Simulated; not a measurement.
# Al2As2, r2SCAN: a self-consistent calculation at fixed positions

Program: an electronic-structure code (development build), plane waves with its own PAW datasets. The cell is strained, with displaced atoms. It was generated, and needn't be a real material.

## Input

Lengths are in Å, energies in eV and positions fractional. Keys for the starting density, mixing and convergence are left out.

```yaml
crystal:
  lattice:
    - [-2.834074, 5.660924, 2.853299]
    - [2.803074, 0.01137, 2.799559]
    - [2.830909, 2.837112, -0.016465]
  atoms:
    - { symbol: Al, position: [0.936537, 0.998404, 0.05774] }
    - { symbol: Al, position: [0.466087, 0.413806, 0.087112] }
    - { symbol: As, position: [0.160577, 0.381827, 0.230201] }
    - { symbol: As, position: [0.64991, 0.903548, 0.209078] }
kpoints:
  mp_grid: { grid: [3, 5, 6], shift: [0.5, 0.0, 0.5] }
magnetization:
  spin_polarized: false
scf:
  occupations: { method: gaussian, width: 0.0593 }
  lower_state_search: "off"
hamiltonian:
  pseudopotentials: { kind: paw }
  xc: r2scan
basis:
  ecutwfc: 500
```

## Result

- Free energy: -10807.7480 eV per cell, -2701.9370 eV per atom (its zero depends on the PAW datasets)
- Energy extrapolated to zero smearing: -10807.7480 eV per cell
- Valence electrons: 36
- k-points at the start of the run: 45
- Spin: not polarised

Electrons near each atom are the smooth valence density's integral over a sphere (radii in Å: Al 1.40, As 1.40). The spheres may overlap, only waves up to 11 Å⁻¹ are summed, and the values aren't ionic charges.

| Atom | Electrons |
|---|---|
| Al 1 | 2.66 |
| Al 2 | 2.50 |
| As 3 | 14.38 |
| As 4 | 14.64 |

Long-wave Fourier components of the smooth valence density, as the integral over the cell of the density times exp(-iG·r), in electrons:

| h k l | d, Å | Re | Im |
|---|---|---|---|
| 1 0 0 | 6.557 | -0.83 | -0.20 |
| 1 0 1 | 3.418 | -1.52 | 1.84 |
| 0 1 1 | 3.398 | -0.06 | -0.31 |
| 0 1 0 | 3.385 | 1.12 | -1.51 |
| 0 0 1 | 3.280 | 5.21 | -21.6 |
| 2 0 0 | 3.279 | -7.12 | -19.3 |
| 1 1 1 | 3.255 | 3.60 | 21.5 |
| 1 -1 0 | 3.237 | 2.80 | 21.2 |
| 2 0 1 | 2.831 | -18.3 | 3.79 |
| 1 -1 -1 | 2.825 | -18.2 | 5.53 |
| 1 1 0 | 2.821 | -18.0 | 6.20 |
| 1 0 -1 | 2.610 | -0.32 | 0.51 |
| 2 1 1 | 2.593 | 0.44 | -1.07 |
| 2 -1 0 | 2.581 | 1.09 | -2.03 |

This state isn't known to be the ground state.
